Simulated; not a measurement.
# Ge2Ti2Y2, a composed functional: a self-consistent calculation at fixed positions

Program: an electronic-structure code (development build), plane waves with its own PAW datasets. The cell is strained, with displaced atoms. It was generated, and needn't be a real material.

## Input

Lengths are in Å, energies in eV and positions fractional. Keys for the starting density, mixing and convergence are left out.

```yaml
crystal:
  lattice:
    - [-0.048461, 4.029238, 0.096059]
    - [4.174962, -0.048461, 0.01704]
    - [2.031145, 1.809397, -7.443747]
  atoms:
    - { symbol: Ge, position: [0.140523, 0.131916, 0.722849] }
    - { symbol: Ge, position: [0.866791, 0.874869, 0.273354] }
    - { symbol: Ti, position: [0.484753, 0.010318, 0.000151], spin: 1.0 }
    - { symbol: Ti, position: [0.006999, 0.489911, 0.996293], spin: 1.0 }
    - { symbol: "Y", position: [0.321403, 0.340841, 0.341433] }
    - { symbol: "Y", position: [0.665848, 0.66872, 0.670468] }
kpoints:
  mp_grid: { grid: [5, 5, 3], shift: [0, 0, 0] }
magnetization:
  spin_polarized: true
scf:
  occupations: { method: gaussian, width: 0.0754 }
hamiltonian:
  pseudopotentials: { kind: paw }
  xc:
    exchange: pbe
    correlation: pbe
    exx: { coeff: 0.371, omega: 0.315 }
basis:
  ecutwfc: 420
```

## Result

- Free energy: -21299.5390 eV per cell, -3549.9232 eV per atom (its zero depends on the PAW datasets)
- Energy extrapolated to zero smearing: -21299.5369 eV per cell
- Valence electrons: 74
- k-points at the start of the run: 38
- Spin: collinear
- Total spin moment of the cell: about 4.0 μB

Electrons near each atom are the smooth valence density's integral over a sphere (radii in Å: Ge 1.40, Ti 1.40, Y 1.40). The spheres may overlap, only waves up to 11 Å⁻¹ are summed, and the values aren't ionic charges. The spin moments are the program's own, from other spheres that don't overlap.

| Atom | Electrons | Spin moment, μB |
|---|---|---|
| Ge 1 | 13.18 | -0.09 |
| Ge 2 | 13.14 | -0.09 |
| Ti 3 | 10.72 | 1.25 |
| Ti 4 | 10.74 | 1.34 |
| Y 5 | 8.86 | 0.13 |
| Y 6 | 8.88 | 0.15 |

Long-wave Fourier components of the smooth valence density, as its integral over the cell times exp(-iG·r), in electrons:

| h k l | d, Å | Re | Im |
|---|---|---|---|
| 0 0 1 | 7.494 | 7.95 | 0.56 |
| 0 1 0 | 4.030 | 8.33 | -1.25 |
| 0 1 1 | 4.011 | 6.95 | -1.04 |
| 1 0 0 | 3.935 | 8.10 | -1.82 |
| 1 0 1 | 3.841 | 7.23 | -1.19 |
| 0 0 2 | 3.747 | -10.1 | 0.35 |
| 0 1 -1 | 3.218 | -5.53 | -0.17 |
| 1 0 -1 | 3.211 | -6.12 | 0.21 |
| 0 1 2 | 3.189 | -6.78 | -2.57 |
| 1 0 2 | 3.063 | -6.26 | -1.07 |
| 1 -1 0 | 2.933 | 15.3 | 0.30 |
| 1 1 1 | 2.863 | 14.9 | -1.41 |
| 1 -1 -1 | 2.758 | -22.3 | -0.71 |
| 1 1 0 | 2.712 | -19.7 | -0.32 |

This state isn't known to be the ground state.
